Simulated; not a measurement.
# Sb2Tm2, r2SCAN +U: a self-consistent calculation at fixed positions

Program: an electronic-structure code (development build), plane waves with its own PAW datasets. The cell is strained, with displaced atoms. It was generated, and needn't be a real material.

## Input

Lengths are in Å, energies in eV and positions fractional. Keys for the starting density, mixing and convergence are left out.

```yaml
crystal:
  lattice:
    - [-3.08066, 6.347668, 3.215006]
    - [3.116201, 0.054517, 3.141512]
    - [3.178537, 3.226682, -0.007819]
  atoms:
    - { symbol: Sb, position: [0.02636, 0.065978, 0.944858], spin: 0.0 }
    - { symbol: Sb, position: [0.496574, 0.524563, 0.967233], spin: 0.0 }
    - { symbol: Tm, position: [0.247143, 0.778016, 0.529912], spin: 2.0 }
    - { symbol: Tm, position: [0.751415, 0.209206, 0.489386], spin: -2.0 }
kpoints:
  mp_grid: { grid: [3, 5, 5], shift: [0.0, 0.5, 0.0] }
magnetization:
  spin_polarized: true
scf:
  occupations: { method: fermi_dirac, width: 0.1149 }
hamiltonian:
  pseudopotentials: { kind: paw }
  xc: r2scan
  hubbard:
    projectors: all-electron-ortho-atomic
    sites: [{ species: Tm, l: f, u_eff: 5.14 }]
basis:
  ecutwfc: 500
```

## Result

- Free energy: -38847.4703 eV per cell, -9711.8676 eV per atom (its zero depends on the PAW datasets)
- Energy extrapolated to zero smearing: -38847.4402 eV per cell
- Valence electrons: 76
- k-points at the start of the run: 38
- Spin: collinear
- Total spin moment of the cell: about 0.1 μB

Electrons near each atom are the smooth valence density's integral over a sphere (radii in Å: Sb 1.40, Tm 1.40). The spheres may overlap, only waves up to 11 Å⁻¹ are summed, and the values aren't ionic charges. The spin moments are the program's own, from other spheres that don't overlap.

| Atom | Electrons | Spin moment, μB |
|---|---|---|
| Sb 1 | 13.31 | 0.00 |
| Sb 2 | 13.29 | 0.00 |
| Tm 3 | 20.61 | 2.00 |
| Tm 4 | 20.54 | -1.91 |

Long-wave Fourier components of the smooth valence density, as its integral over the cell times exp(-iG·r), in electrons:

| h k l | d, Å | Re | Im |
|---|---|---|---|
| 1 0 0 | 7.298 | 0.38 | -2.55 |
| 1 0 1 | 3.857 | 4.12 | -0.71 |
| 0 1 1 | 3.807 | -11.8 | -1.04 |
| 0 1 0 | 3.782 | 6.73 | -2.34 |
| 0 0 1 | 3.689 | -14.1 | 7.82 |
| 1 1 1 | 3.676 | -12.0 | -1.14 |
| 2 0 0 | 3.649 | -14.1 | -3.27 |
| 1 -1 0 | 3.593 | -13.1 | 5.54 |
| 2 0 1 | 3.186 | 50.3 | 0.81 |
| 1 1 0 | 3.163 | 48.3 | -4.95 |
| 1 -1 -1 | 3.138 | 48.2 | -0.44 |
| 2 1 1 | 2.929 | 8.96 | -4.36 |
| 1 0 -1 | 2.920 | -5.27 | -2.94 |
| 2 -1 0 | 2.856 | -7.16 | -0.76 |

This state isn't known to be the ground state. An open f shell has many self-consistent states, and a run often ends in a higher one.
